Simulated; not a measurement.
# Sb4Hf2, a composed functional: a self-consistent calculation at fixed positions

Program: an electronic-structure code (development build), plane waves with its own PAW datasets. The cell is a known structure type with other elements put in, then strained and with its atoms displaced. It was generated, and needn't be a real material.

## Input

Lengths are in Å, energies in eV and positions fractional. Keys for the starting density, mixing and convergence are left out.

```yaml
crystal:
  lattice:
    - [3.995523, 0.071813, -0.01775]
    - [0.071813, 4.15886, 0.039236]
    - [-0.03674, 0.081215, 8.547504]
  atoms:
    - { symbol: Sb, position: [0.009881, 0.027614, 0.984887] }
    - { symbol: Sb, position: [0.524171, 0.498602, 0.016436] }
    - { symbol: Sb, position: [0.458098, 0.943736, 0.619025] }
    - { symbol: Sb, position: [0.978164, 0.46008, 0.363437] }
    - { symbol: Hf, position: [0.499937, 0.973649, 0.280109] }
    - { symbol: Hf, position: [0.018604, 0.507694, 0.727226] }
kpoints:
  mp_grid: { grid: [5, 4, 2], shift: [0.0, 0.0, 0.5] }
magnetization:
  spin_polarized: false
scf:
  occupations: { method: fermi_dirac }
  lower_state_search: "off"
hamiltonian:
  pseudopotentials: { kind: paw }
  xc: { exchange: r2scan, correlation: pbesol }
basis:
  ecutwfc: 500
```

## Result

- Free energy: -57525.5307 eV per cell, -9587.5884 eV per atom (its zero depends on the PAW datasets)
- Energy extrapolated to zero smearing: -57525.5034 eV per cell
- Valence electrons: 112
- k-points at the start of the run: 20
- Spin: not polarised

Electrons near each atom are the smooth valence density's integral over a sphere (radii in Å: Sb 1.40, Hf 1.40). The spheres may overlap, only waves up to 11 Å⁻¹ are summed, and the values aren't ionic charges.

| Atom | Electrons |
|---|---|
| Sb 1 | 13.31 |
| Sb 2 | 13.31 |
| Sb 3 | 13.33 |
| Sb 4 | 13.29 |
| Hf 5 | 23.88 |
| Hf 6 | 23.89 |

Long-wave Fourier components of the smooth valence density, as its integral over the cell times exp(-iG·r), in electrons:

| h k l | d, Å | Re | Im |
|---|---|---|---|
| 0 0 1 | 8.546 | 0.14 | -0.98 |
| 0 0 2 | 4.273 | -18.1 | 1.54 |
| 0 1 0 | 4.156 | -0.75 | 3.50 |
| 1 0 0 | 3.994 | 0.23 | -2.78 |
| 0 1 1 | 3.766 | -3.64 | -25.7 |
| 0 1 -1 | 3.710 | 0.49 | 18.4 |
| 1 0 -1 | 3.631 | -3.73 | -23.3 |
| 1 0 1 | 3.605 | 6.97 | 27.8 |
| 0 1 2 | 3.008 | 7.32 | -6.82 |
| 0 1 -2 | 2.951 | -2.27 | -2.25 |
| 1 1 0 | 2.932 | -31.8 | -11.6 |
| 1 0 -2 | 2.931 | 1.52 | -7.00 |
| 1 0 2 | 2.904 | -5.83 | 11.6 |
| 0 0 3 | 2.849 | 44.6 | 0.77 |

This state isn't known to be the ground state.
